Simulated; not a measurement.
# Bi2O4HoBr, r2SCAN: a self-consistent calculation at fixed positions

Program: an electronic-structure code (development build), plane waves with its own PAW datasets. The cell matches entry 1526523 of the Crystallography Open Database, at 0.975 times its volume per atom.

## Input

Lengths are in Å, energies in eV and positions fractional. Keys for the starting density, mixing and convergence are left out.

```yaml
crystal:
  lattice:
    - [3.834049, 0.0, 0.0]
    - [0.0, 3.834049, 0.0]
    - [0.0, 0.0, 9.067831]
  atoms:
    - { symbol: Bi, position: [0.5, 0.5, 0.7284] }
    - { symbol: Bi, position: [0.5, 0.5, 0.2716] }
    - { symbol: O, position: [0.5, 0.0, 0.847] }
    - { symbol: O, position: [0.0, 0.5, 0.847] }
    - { symbol: O, position: [0.5, 0.0, 0.153] }
    - { symbol: O, position: [0.0, 0.5, 0.153] }
    - { symbol: Ho, position: [0.0, 0.0, 0.0] }
    - { symbol: Br, position: [0.0, 0.0, 0.5] }
kpoints:
  mp_grid: { grid: [5, 5, 2], shift: [0.5, 0.5, 0.5] }
magnetization:
  spin_polarized: false
scf:
  occupations: { method: fermi_dirac }
  lower_state_search: standard
hamiltonian:
  pseudopotentials: { kind: paw }
  xc: r2scan
basis:
  ecutwfc: 500
```

## Result

- Free energy: -41223.2674 eV per cell, -5152.9084 eV per atom (its zero depends on the PAW datasets)
- Energy extrapolated to zero smearing: -41223.0923 eV per cell
- Valence electrons: 82
- k-points at the start of the run: 25 (the crystal's symmetry wasn't imposed)
- Spin: not polarised

Electrons near each atom are the smooth valence density's integral over a sphere (radii in Å: Bi 1.40, O 0.95, Ho 1.40, Br 1.40). The spheres may overlap, only waves up to 11 Å⁻¹ are summed, and the values aren't ionic charges.

| Atom | Electrons |
|---|---|
| Bi 1 | 12.78 |
| Bi 2 | 12.78 |
| O 3 | 5.76 |
| O 4 | 5.75 |
| O 5 | 5.76 |
| O 6 | 5.75 |
| Ho 7 | 18.92 |
| Br 8 | 6.13 |

Long-wave Fourier components of the smooth valence density, as its integral over the cell times exp(-iG·r), in electrons:

| h k l | d, Å | Re | Im |
|---|---|---|---|
| 0 0 1 | 9.068 | 23.0 | 0.00 |
| 0 0 2 | 4.534 | -6.66 | 0.00 |
| 0 1 0 | 3.834 | 0.40 | 0.00 |
| 1 0 0 | 3.834 | 0.38 | 0.00 |
| 0 1 1 | 3.531 | 13.8 | 0.00 |
| 0 1 -1 | 3.531 | 13.8 | 0.00 |
| 1 0 1 | 3.531 | 13.8 | 0.00 |
| 1 0 -1 | 3.531 | 13.8 | 0.00 |
| 0 0 3 | 3.023 | -0.68 | 0.00 |
| 0 1 2 | 2.928 | 30.7 | 0.00 |
| 0 1 -2 | 2.928 | 30.7 | 0.00 |
| 1 0 2 | 2.928 | 30.7 | 0.00 |
| 1 0 -2 | 2.928 | 30.8 | 0.00 |
| 1 1 0 | 2.711 | 11.9 | 0.00 |

This state isn't known to be the ground state.
